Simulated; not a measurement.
# SnTl2As2Se6, r2SCAN: a self-consistent calculation at fixed positions

Program: an electronic-structure code (development build), plane waves with its own PAW datasets. The cell is a known structure type with other elements put in, at an estimated volume, with no exact symmetry. It was generated, and needn't be a real material.

## Input

Lengths are in Å, energies in eV and positions fractional. Keys for the starting density, mixing and convergence are left out.

```yaml
crystal:
  lattice:
    - [6.97037581, 0.03281832, -0.01786298]
    - [-3.45676657, 5.99286749, 0.01631224]
    - [-0.01915696, 0.00914005, 7.50237724]
  atoms:
    - { symbol: Sn, position: [0.00059, 0.024803, 0.972023] }
    - { symbol: Tl, position: [0.362772, 0.677066, 0.408842] }
    - { symbol: Tl, position: [0.678111, 0.327301, 0.606134] }
    - { symbol: As, position: [0.347381, 0.645171, 0.910973] }
    - { symbol: As, position: [0.619793, 0.297217, 0.059212] }
    - { symbol: Se, position: [0.248756, 0.363452, 0.784914] }
    - { symbol: Se, position: [0.668383, 0.85176, 0.748705] }
    - { symbol: Se, position: [0.114511, 0.793653, 0.75122] }
    - { symbol: Se, position: [0.790767, 0.65081, 0.168641] }
    - { symbol: Se, position: [0.299385, 0.123599, 0.233014] }
    - { symbol: Se, position: [0.89481, 0.209216, 0.2083] }
kpoints:
  mp_grid: { grid: [3, 3, 3], shift: [0.5, 0.5, 0.5] }
magnetization:
  spin_polarized: false
scf:
  occupations: { method: fermi_dirac }
  lower_state_search: "off"
hamiltonian:
  pseudopotentials: { kind: paw }
  xc: r2scan
basis:
  ecutwfc: 500
```

## Result

- Free energy: -71554.7428 eV per cell, -6504.9766 eV per atom (its zero depends on the PAW datasets)
- Energy extrapolated to zero smearing: -71554.7403 eV per cell
- Valence electrons: 166
- k-points at the start of the run: 14
- Spin: not polarised

Electrons near each atom are the smooth valence density's integral over a sphere (radii in Å: Sn 1.40, Tl 1.40, As 1.40, Se 1.40). The spheres may overlap, only waves up to 11 Å⁻¹ are summed, and the values aren't ionic charges.

| Atom | Electrons |
|---|---|
| Sn 1 | 12.34 |
| Tl 2 | 11.12 |
| Tl 3 | 11.11 |
| As 4 | 14.60 |
| As 5 | 14.10 |
| Se 6 | 15.63 |
| Se 7 | 15.13 |
| Se 8 | 14.96 |
| Se 9 | 15.11 |
| Se 10 | 15.06 |
| Se 11 | 15.02 |

Long-wave Fourier components of the smooth valence density, as its integral over the cell times exp(-iG·r), in electrons:

| h k l | d, Å | Re | Im |
|---|---|---|---|
| 0 0 1 | 7.502 | 34.2 | 7.43 |
| 1 0 0 | 6.054 | -2.75 | -2.58 |
| 0 1 0 | 6.009 | -1.56 | -1.54 |
| 1 -1 0 | 6.005 | 11.6 | 2.60 |
| 1 0 -1 | 4.719 | -7.00 | 6.00 |
| 1 0 1 | 4.704 | 24.8 | -0.70 |
| 1 -1 -1 | 4.701 | 34.1 | -2.97 |
| 0 1 1 | 4.696 | -21.5 | -10.3 |
| 0 1 -1 | 4.684 | 29.2 | -1.99 |
| 1 -1 1 | 4.675 | -3.17 | 0.04 |
| 0 0 2 | 3.751 | -37.3 | -8.86 |
| 1 1 0 | 3.487 | 21.6 | 0.98 |
| 2 -1 0 | 3.485 | 18.5 | -7.70 |
| 1 -2 0 | 3.459 | 20.7 | -4.51 |

This state isn't known to be the ground state.
